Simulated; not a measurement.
# Bi4O6, a composed functional: a self-consistent calculation at fixed positions

Program: an electronic-structure code (development build), plane waves with its own PAW datasets. The cell matches entry 1537009 of the Crystallography Open Database, at 1.022 times its volume per atom.

## Input

Lengths are in Å, energies in eV and positions fractional. Keys for the starting density, mixing and convergence are left out.

```yaml
crystal:
  lattice:
    - [5.490162, 0.0, 0.0]
    - [0.0, 5.490162, 0.0]
    - [0.0, 0.0, 5.490162]
  atoms:
    - { symbol: Bi, position: [0.75, 0.75, 0.75] }
    - { symbol: Bi, position: [0.75, 0.25, 0.25] }
    - { symbol: Bi, position: [0.25, 0.25, 0.75] }
    - { symbol: Bi, position: [0.25, 0.75, 0.25] }
    - { symbol: O, position: [0.0, 0.5, 0.5] }
    - { symbol: O, position: [0.0, 0.5, 0.0] }
    - { symbol: O, position: [0.5, 0.0, 0.5] }
    - { symbol: O, position: [0.0, 0.0, 0.5] }
    - { symbol: O, position: [0.5, 0.0, 0.0] }
    - { symbol: O, position: [0.5, 0.5, 0.0] }
kpoints:
  mp_grid: { grid: [4, 4, 4], shift: [0.5, 0.5, 0.5] }
magnetization:
  spin_polarized: false
scf:
  occupations: { method: fermi_dirac, width: 0.0127 }
  lower_state_search: "off"
hamiltonian:
  pseudopotentials: { kind: paw }
  xc: { exchange: r2scan, correlation: pbe }
basis:
  ecutwfc: 500
```

## Result

- Free energy: -53041.6585 eV per cell, -5304.1659 eV per atom (its zero depends on the PAW datasets)
- Energy extrapolated to zero smearing: -53041.6527 eV per cell
- Valence electrons: 96
- k-points at the start of the run: 4
- Spin: not polarised

Electrons near each atom are the smooth valence density's integral over a sphere (radii in Å: Bi 1.40, O 0.95). The spheres may overlap, only waves up to 11 Å⁻¹ are summed, and the values aren't ionic charges.

| Atom | Electrons |
|---|---|
| Bi 1 | 12.57 |
| Bi 2 | 12.57 |
| Bi 3 | 12.57 |
| Bi 4 | 12.57 |
| O 5 | 5.66 |
| O 6 | 5.66 |
| O 7 | 5.66 |
| O 8 | 5.66 |
| O 9 | 5.66 |
| O 10 | 5.66 |

Long-wave Fourier components of the smooth valence density, as the integral over the cell of the density times exp(-iG·r), in electrons:

| h k l | d, Å | Re | Im |
|---|---|---|---|
| 0 1 1 | 3.882 | -10.5 | 0.00 |
| 0 1 -1 | 3.882 | -10.5 | 0.00 |
| 1 0 1 | 3.882 | -10.5 | 0.00 |
| 1 0 -1 | 3.882 | -10.5 | 0.00 |
| 1 1 0 | 3.882 | -10.5 | 0.00 |
| 1 -1 0 | 3.882 | -10.5 | 0.00 |
| 1 1 1 | 3.170 | 0.00 | -33.1 |
| 1 1 -1 | 3.170 | 0.00 | 33.1 |
| 1 -1 1 | 3.170 | 0.00 | 33.1 |
| 1 -1 -1 | 3.170 | 0.00 | -33.1 |
| 0 0 2 | 2.745 | -2.87 | 0.00 |
| 0 2 0 | 2.745 | -2.87 | 0.00 |
| 2 0 0 | 2.745 | -2.87 | 0.00 |
| 1 1 2 | 2.241 | -6.96 | 0.00 |

This state isn't known to be the ground state.
